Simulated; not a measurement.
# HgCu2N4, B3LYP: a self-consistent calculation at fixed positions

Program: an electronic-structure code (development build), plane waves with its own PAW datasets. The cell is a known structure type with other elements put in, at an estimated volume. It was generated, and needn't be a real material.

## Input

Lengths are in Å, energies in eV and positions fractional. Keys for the starting density, mixing and convergence are left out.

```yaml
crystal:
  lattice:
    - [4.315137, 0.0, 0.0]
    - [0.0, 4.315137, 0.0]
    - [0.0, 0.0, 4.354172]
  atoms:
    - { symbol: Hg, position: [0.0, 0.0, 0.0] }
    - { symbol: Cu, position: [0.0, 0.5, 0.5] }
    - { symbol: Cu, position: [0.5, 0.0, 0.5] }
    - { symbol: "N", position: [0.255, 0.255, 0.275] }
    - { symbol: "N", position: [0.255, 0.745, 0.725] }
    - { symbol: "N", position: [0.745, 0.745, 0.275] }
    - { symbol: "N", position: [0.745, 0.255, 0.725] }
kpoints:
  mp_grid: { grid: [3, 3, 3], shift: [0, 0, 0] }
magnetization:
  spin_polarized: false
scf:
  occupations: { method: fermi_dirac, width: 0.0614 }
hamiltonian:
  pseudopotentials: { kind: paw }
  xc: b3lyp
basis:
  ecutwfc: 420
```

## Result

The hybrid ran on the mesh above. Its free energy and density were then corrected to a 4×4×4 mesh, by adding the change that a BLYP run showed between the two meshes.

- Free energy: -28617.7541 eV per cell, -4088.2506 eV per atom (its zero depends on the PAW datasets)
- Valence electrons: 78
- k-points at the start of the run: 6
- Spin: not polarised

Electrons near each atom are the smooth valence density's integral over a sphere (radii in Å: Hg 1.40, Cu 1.40, N 1.02). The spheres may overlap, only waves up to 11 Å⁻¹ are summed, and the values aren't ionic charges.

| Atom | Electrons |
|---|---|
| Hg 1 | 19.43 |
| Cu 2 | 20.17 |
| Cu 3 | 20.17 |
| N 4 | 4.88 |
| N 5 | 4.88 |
| N 6 | 4.88 |
| N 7 | 4.88 |

Long-wave Fourier components of the smooth valence density, as its integral over the cell times exp(-iG·r), in electrons:

| h k l | d, Å | Re | Im |
|---|---|---|---|
| 0 0 1 | 4.354 | -19.8 | 0.00 |
| 0 1 0 | 4.315 | 14.9 | 0.00 |
| 1 0 0 | 4.315 | 14.9 | 0.00 |
| 0 1 1 | 3.065 | 12.6 | 0.00 |
| 0 1 -1 | 3.065 | 12.6 | 0.00 |
| 1 0 1 | 3.065 | 12.6 | 0.00 |
| 1 0 -1 | 3.065 | 12.6 | 0.00 |
| 1 1 0 | 3.051 | -16.5 | 0.00 |
| 1 -1 0 | 3.051 | -16.5 | 0.00 |
| 1 1 1 | 2.499 | 36.8 | 11.1 |
| 1 1 -1 | 2.499 | 36.8 | -11.1 |
| 1 -1 1 | 2.499 | 36.8 | -11.1 |
| 1 -1 -1 | 2.499 | 36.8 | 11.1 |
| 0 0 2 | 2.177 | 24.1 | 0.00 |

This state isn't known to be the ground state.
